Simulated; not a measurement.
# NaO2Ru, a composed functional: a self-consistent calculation at fixed positions

Program: an electronic-structure code (development build), plane waves with its own PAW datasets. The cell is a known structure type with other elements put in, at an estimated volume. It was generated, and needn't be a real material.

## Input

Lengths are in Å, energies in eV and positions fractional. Keys for the starting density, mixing and convergence are left out.

```yaml
crystal:
  lattice:
    - [3.105725, 0.0, 0.0]
    - [-1.552862, 2.689639, 0.0]
    - [0.0, -1.793089, 5.190243]
  atoms:
    - { symbol: Na, position: [0.0, 0.0, 0.0] }
    - { symbol: O, position: [0.234, 0.468, 0.702] }
    - { symbol: O, position: [0.766, 0.532, 0.298] }
    - { symbol: Ru, position: [0.5, 0.0, 0.5] }
kpoints:
  mp_grid: { grid: [5, 5, 2], shift: [0, 0, 0] }
magnetization:
  spin_polarized: false
scf:
  occupations: { method: fermi_dirac, width: 0.0616 }
hamiltonian:
  pseudopotentials: { kind: paw }
  xc: { preset: r2scan0, exx: 0.137 }
basis:
  ecutwfc: 500
```

## Result

The hybrid ran on the mesh above. Its free energy and density were then corrected to a 7×7×4 mesh, by adding the change that an r2SCAN run showed between the two meshes.

- Free energy: -8514.6655 eV per cell, -2128.6664 eV per atom (its zero depends on the PAW datasets)
- Valence electrons: 37
- k-points at the start of the run: 18
- Spin: not polarised

Electrons near each atom are the smooth valence density's integral over a sphere (radii in Å: Na 1.40, O 0.95, Ru 1.40). The spheres may overlap, only waves up to 11 Å⁻¹ are summed, and the values aren't ionic charges.

| Atom | Electrons |
|---|---|
| Na 1 | 8.50 |
| O 2 | 5.75 |
| O 3 | 5.75 |
| Ru 4 | 15.39 |

Long-wave Fourier components of the smooth valence density, as its integral over the cell times exp(-iG·r), in electrons:

| h k l | d, Å | Re | Im |
|---|---|---|---|
| 0 0 1 | 5.190 | -8.57 | 0.00 |
| 0 1 -1 | 2.650 | -1.34 | 0.00 |
| 1 0 0 | 2.650 | -1.34 | 0.00 |
| 1 -1 0 | 2.650 | -1.34 | 0.00 |
| 0 0 2 | 2.595 | 7.84 | 0.00 |
| 1 0 -1 | 2.542 | 6.53 | 0.00 |
| 1 -1 1 | 2.542 | 6.53 | 0.00 |
| 0 1 0 | 2.542 | 6.53 | 0.00 |
| 0 1 -2 | 2.213 | 18.8 | 0.00 |
| 1 0 1 | 2.213 | 18.8 | 0.00 |
| 1 -1 -1 | 2.213 | 18.8 | 0.00 |
| 0 1 1 | 2.035 | 2.28 | 0.00 |
| 1 -1 2 | 2.035 | 2.29 | 0.00 |
| 1 0 -2 | 2.035 | 2.29 | 0.00 |

This state isn't known to be the ground state.
